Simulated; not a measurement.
# Mg2Ca2O6B2, PBE: a self-consistent calculation at fixed positions

Program: an electronic-structure code (development build), plane waves with its own PAW datasets. The cell is a known structure type with other elements put in, then strained and with its atoms displaced. It was generated, and needn't be a real material.

## Input

Lengths are in Å, energies in eV and positions fractional. Keys for the starting density, mixing and convergence are left out.

```yaml
crystal:
  lattice:
    - [5.064327, -0.138823, 0.012859]
    - [2.654017, -4.699199, -0.055737]
    - [0.926629, -0.102771, -5.866715]
  atoms:
    - { symbol: Mg, position: [0.961715, 0.00054, 0.02644] }
    - { symbol: Mg, position: [0.988819, 0.013602, 0.517] }
    - { symbol: Ca, position: [0.377494, 0.327185, 0.749101] }
    - { symbol: Ca, position: [0.717372, 0.656624, 0.248496] }
    - { symbol: O, position: [0.784117, 0.840294, 0.787216] }
    - { symbol: O, position: [0.329071, 0.84028, 0.725229] }
    - { symbol: O, position: [0.175767, 0.201022, 0.224744] }
    - { symbol: O, position: [0.657627, 0.176409, 0.285977] }
    - { symbol: O, position: [0.811445, 0.341392, 0.752556] }
    - { symbol: O, position: [0.193091, 0.635471, 0.259456] }
    - { symbol: B, position: [0.628569, 0.677801, 0.750104] }
    - { symbol: B, position: [0.337416, 0.314572, 0.254356] }
kpoints:
  mp_grid: { grid: [4, 4, 3], shift: [0.5, 0.5, 0.5] }
magnetization:
  spin_polarized: false
scf:
  occupations: { method: fermi_dirac }
  lower_state_search: "off"
hamiltonian:
  pseudopotentials: { kind: paw }
  xc: pbe
basis:
  ecutwfc: 420
```

## Result

- Free energy: -11208.2955 eV per cell, -934.0246 eV per atom (its zero depends on the PAW datasets)
- Energy extrapolated to zero smearing: -11208.2294 eV per cell
- Valence electrons: 82
- k-points at the start of the run: 24
- Spin: not polarised

Electrons near each atom are the smooth valence density's integral over a sphere (radii in Å: Mg 1.40, Ca 1.40, O 0.95, B 1.15). The spheres may overlap, only waves up to 11 Å⁻¹ are summed, and the values aren't ionic charges.

| Atom | Electrons |
|---|---|
| Mg 1 | 9.43 |
| Mg 2 | 9.43 |
| Ca 3 | 8.61 |
| Ca 4 | 8.58 |
| O 5 | 5.78 |
| O 6 | 5.93 |
| O 7 | 5.95 |
| O 8 | 5.88 |
| O 9 | 5.77 |
| O 10 | 5.78 |
| B 11 | 4.60 |
| B 12 | 5.20 |

Long-wave Fourier components of the smooth valence density, as its integral over the cell times exp(-iG·r), in electrons:

| h k l | d, Å | Re | Im |
|---|---|---|---|
| 0 0 1 | 5.867 | -0.30 | -0.47 |
| 0 1 0 | 4.623 | 10.6 | -2.46 |
| 1 1 0 | 4.491 | 10.4 | 3.77 |
| 1 0 0 | 4.311 | 8.99 | 4.59 |
| 1 1 1 | 3.856 | -0.36 | 4.84 |
| 1 0 1 | 3.690 | -0.11 | -2.92 |
| 0 1 1 | 3.680 | -0.82 | 3.27 |
| 0 1 -1 | 3.585 | 0.98 | -1.27 |
| 1 1 -1 | 3.333 | -4.76 | -1.60 |
| 1 0 -1 | 3.292 | 2.44 | 6.28 |
| 0 0 2 | 2.934 | -25.2 | -2.09 |
| 1 2 0 | 2.683 | 17.6 | -1.36 |
| 1 1 2 | 2.644 | 11.0 | -2.91 |
| 1 0 2 | 2.572 | 12.1 | -2.76 |

This state isn't known to be the ground state.
